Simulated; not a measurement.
# Pd2B2Lu, PBE: a self-consistent calculation at fixed positions

Program: an electronic-structure code (development build), plane waves with its own PAW datasets. The cell is a known structure type with other elements put in, then strained and with its atoms displaced. It was generated, and needn't be a real material.

## Input

Lengths are in Å, energies in eV and positions fractional. Keys for the starting density, mixing and convergence are left out.

```yaml
crystal:
  lattice:
    - [-0.002122, 3.783458, 0.002713]
    - [3.779666, -0.002122, 0.000405]
    - [1.888284, 1.887401, -4.558859]
  atoms:
    - { symbol: Pd, position: [0.76141, 0.244514, 0.501423] }
    - { symbol: Pd, position: [0.22923, 0.744845, 0.509732] }
    - { symbol: B, position: [0.376379, 0.383433, 0.254033] }
    - { symbol: B, position: [0.631766, 0.630394, 0.749342] }
    - { symbol: Lu, position: [0.993946, 0.9977, 0.999618] }
kpoints:
  mp_grid: { grid: [5, 5, 4], shift: [0.0, 0.0, 0.0] }
magnetization:
  spin_polarized: false
scf:
  occupations: { method: fermi_dirac }
  lower_state_search: "off"
hamiltonian:
  pseudopotentials: { kind: paw }
  xc: pbe
basis:
  ecutwfc: 420
```

## Result

- Free energy: -28991.3770 eV per cell, -5798.2754 eV per atom (its zero depends on the PAW datasets)
- Energy extrapolated to zero smearing: -28991.3261 eV per cell
- Valence electrons: 67
- k-points at the start of the run: 51
- Spin: not polarised

Electrons near each atom are the smooth valence density's integral over a sphere (radii in Å: Pd 1.40, B 1.15, Lu 1.40). The spheres may overlap, only waves up to 11 Å⁻¹ are summed, and the values aren't ionic charges.

| Atom | Electrons |
|---|---|
| Pd 1 | 17.85 |
| Pd 2 | 17.85 |
| B 3 | 2.79 |
| B 4 | 2.85 |
| Lu 5 | 22.94 |

Long-wave Fourier components of the smooth valence density, as its integral over the cell times exp(-iG·r), in electrons:

| h k l | d, Å | Re | Im |
|---|---|---|---|
| 0 0 1 | 4.560 | -8.68 | 1.08 |
| 1 0 0 | 3.497 | 18.9 | 0.85 |
| 1 0 1 | 3.493 | 14.3 | 0.86 |
| 0 1 0 | 3.492 | 16.2 | 0.38 |
| 0 1 1 | 3.491 | 15.6 | 0.45 |
| 1 -1 0 | 2.675 | -2.78 | 0.50 |
| 1 1 1 | 2.672 | -2.85 | 0.10 |
| 1 0 -1 | 2.372 | 13.4 | 0.35 |
| 0 1 -1 | 2.369 | 16.2 | 0.17 |
| 0 1 2 | 2.369 | 16.8 | 0.17 |
| 1 0 2 | 2.368 | 16.6 | 0.53 |
| 1 -1 -1 | 2.308 | 32.0 | 0.85 |
| 1 1 0 | 2.307 | 32.0 | 1.87 |
| 1 -1 1 | 2.307 | 32.1 | -0.33 |

This state isn't known to be the ground state.
